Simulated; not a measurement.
# Cs4S6, r2SCAN: a self-consistent calculation at fixed positions

Program: an electronic-structure code (development build), plane waves with its own PAW datasets. The cell is a known structure type with other elements put in, then strained and with its atoms displaced. It was generated, and needn't be a real material.

## Input

Lengths are in Å, energies in eV and positions fractional. Keys for the starting density, mixing and convergence are left out.

```yaml
crystal:
  lattice:
    - [4.041534, 5.723675, -0.066619]
    - [3.872293, -5.604749, 0.147701]
    - [-0.083783, 0.155619, -8.320466]
  atoms:
    - { symbol: Cs, position: [0.581105, 0.429244, 0.326095] }
    - { symbol: Cs, position: [0.410864, 0.571332, 0.819693] }
    - { symbol: Cs, position: [0.078231, 0.929336, 0.021483] }
    - { symbol: Cs, position: [0.897144, 0.078004, 0.538374] }
    - { symbol: S, position: [0.788808, 0.194151, 0.997941] }
    - { symbol: S, position: [0.200335, 0.763262, 0.497469] }
    - { symbol: S, position: [0.061654, 0.423832, 0.159426] }
    - { symbol: S, position: [0.970859, 0.597682, 0.68172] }
    - { symbol: S, position: [0.609983, 0.915203, 0.16216] }
    - { symbol: S, position: [0.412526, 0.066186, 0.653083] }
kpoints:
  mp_grid: { grid: [3, 3, 2], shift: [0.0, 0.5, 0.5] }
magnetization:
  spin_polarized: false
scf:
  occupations: { method: methfessel_paxton, width: 0.1652 }
  lower_state_search: "off"
hamiltonian:
  pseudopotentials: { kind: paw }
  xc: r2scan
total_charge: -1
basis:
  ecutwfc: 500
```

## Result

- Free energy: -28181.9123 eV per cell, -2818.1912 eV per atom (its zero depends on the PAW datasets)
- Energy extrapolated to zero smearing: -28181.9090 eV per cell
- Valence electrons: 73
- k-points at the start of the run: 9
- Spin: not polarised

Electrons near each atom are the smooth valence density's integral over a sphere (radii in Å: Cs 1.40, S 1.32). The spheres may overlap, only waves up to 11 Å⁻¹ are summed, and the values aren't ionic charges.

| Atom | Electrons |
|---|---|
| Cs 1 | 6.69 |
| Cs 2 | 6.70 |
| Cs 3 | 6.72 |
| Cs 4 | 6.70 |
| S 5 | 5.14 |
| S 6 | 5.16 |
| S 7 | 5.16 |
| S 8 | 5.26 |
| S 9 | 5.19 |
| S 10 | 5.17 |

Long-wave Fourier components of the smooth valence density, as its integral over the cell times exp(-iG·r), in electrons:

| h k l | d, Å | Re | Im |
|---|---|---|---|
| 0 0 1 | 8.315 | 0.35 | 1.09 |
| 1 0 0 | 6.579 | 4.03 | 0.24 |
| 0 1 0 | 6.393 | 2.48 | 1.13 |
| 1 -1 0 | 5.659 | -6.19 | 2.50 |
| 1 0 1 | 5.170 | 7.72 | 2.15 |
| 0 1 -1 | 5.165 | 4.65 | -1.75 |
| 1 0 -1 | 5.148 | -4.94 | 0.71 |
| 0 1 1 | 4.976 | -3.34 | -0.55 |
| 1 -1 1 | 4.763 | 3.85 | 5.12 |
| 1 -1 -1 | 4.598 | -0.74 | 7.40 |
| 0 0 2 | 4.157 | 3.27 | -9.71 |
| 1 1 0 | 3.955 | 10.7 | 3.37 |
| 1 1 -1 | 3.601 | 1.25 | -1.78 |
| 0 1 -2 | 3.548 | 13.0 | 7.93 |

This state isn't known to be the ground state.
